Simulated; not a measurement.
# Cu2O4Cs2, r2SCAN: a self-consistent calculation at fixed positions

Program: an electronic-structure code (development build), plane waves with its own PAW datasets. The cell matches entry 1527507 of the Crystallography Open Database, at 1.004 times its volume per atom.

## Input

Lengths are in Å, energies in eV and positions fractional. Keys for the starting density, mixing and convergence are left out.

```yaml
crystal:
  lattice:
    - [2.61359337, 6.10339141, 0.0]
    - [2.61359337, -6.10339141, 0.0]
    - [0.0, 0.0, -5.43747586]
  atoms:
    - { symbol: Cu, position: [0.0, 0.0, 0.75] }
    - { symbol: Cu, position: [0.0, 0.0, 0.25] }
    - { symbol: O, position: [0.103, 0.897, 0.0] }
    - { symbol: O, position: [0.897, 0.103, 0.5] }
    - { symbol: O, position: [0.897, 0.103, 0.0] }
    - { symbol: O, position: [0.103, 0.897, 0.5] }
    - { symbol: Cs, position: [0.319, 0.681, 0.75] }
    - { symbol: Cs, position: [0.681, 0.319, 0.25] }
kpoints:
  mp_grid: { grid: [4, 4, 4], shift: [0.5, 0.5, 0.5] }
magnetization:
  spin_polarized: true
scf:
  occupations: { method: fermi_dirac, width: 0.028 }
hamiltonian:
  pseudopotentials: { kind: paw }
  xc: r2scan
basis:
  ecutwfc: 500
```

## Result

- Free energy: -26907.2806 eV per cell, -3363.4101 eV per atom (its zero depends on the PAW datasets)
- Energy extrapolated to zero smearing: -26907.2806 eV per cell
- Valence electrons: 80
- k-points at the start of the run: 12
- Spin: collinear, with every site's spin moment under 0.01 μB

Electrons near each atom are the smooth valence density's integral over a sphere (radii in Å: Cu 1.40, O 0.95, Cs 1.40). The spheres may overlap, only waves up to 11 Å⁻¹ are summed, and the values aren't ionic charges.

| Atom | Electrons |
|---|---|
| Cu 1 | 19.72 |
| Cu 2 | 19.72 |
| O 3 | 5.63 |
| O 4 | 5.63 |
| O 5 | 5.63 |
| O 6 | 5.63 |
| Cs 7 | 6.70 |
| Cs 8 | 6.70 |

Long-wave Fourier components of the smooth valence density, as its integral over the cell times exp(-iG·r), in electrons:

| h k l | d, Å | Re | Im |
|---|---|---|---|
| 1 -1 0 | 6.103 | 32.6 | 0.00 |
| 0 1 0 | 4.805 | 46.3 | 0.00 |
| 1 0 0 | 4.805 | 46.3 | 0.00 |
| 1 -1 1 | 4.060 | -7.35 | 0.00 |
| 1 -1 -1 | 4.060 | 7.35 | 0.00 |
| 0 1 1 | 3.601 | -7.48 | 0.00 |
| 0 1 -1 | 3.601 | 7.48 | 0.00 |
| 1 0 1 | 3.601 | 7.48 | 0.00 |
| 1 0 -1 | 3.601 | -7.48 | 0.00 |
| 1 -2 0 | 3.211 | 29.2 | 0.00 |
| 2 -1 0 | 3.211 | 29.2 | 0.00 |
| 2 -2 0 | 3.052 | 12.2 | 0.00 |
| 1 -2 1 | 2.765 | -1.32 | 0.00 |
| 1 -2 -1 | 2.765 | 1.32 | 0.00 |

This state isn't known to be the ground state.
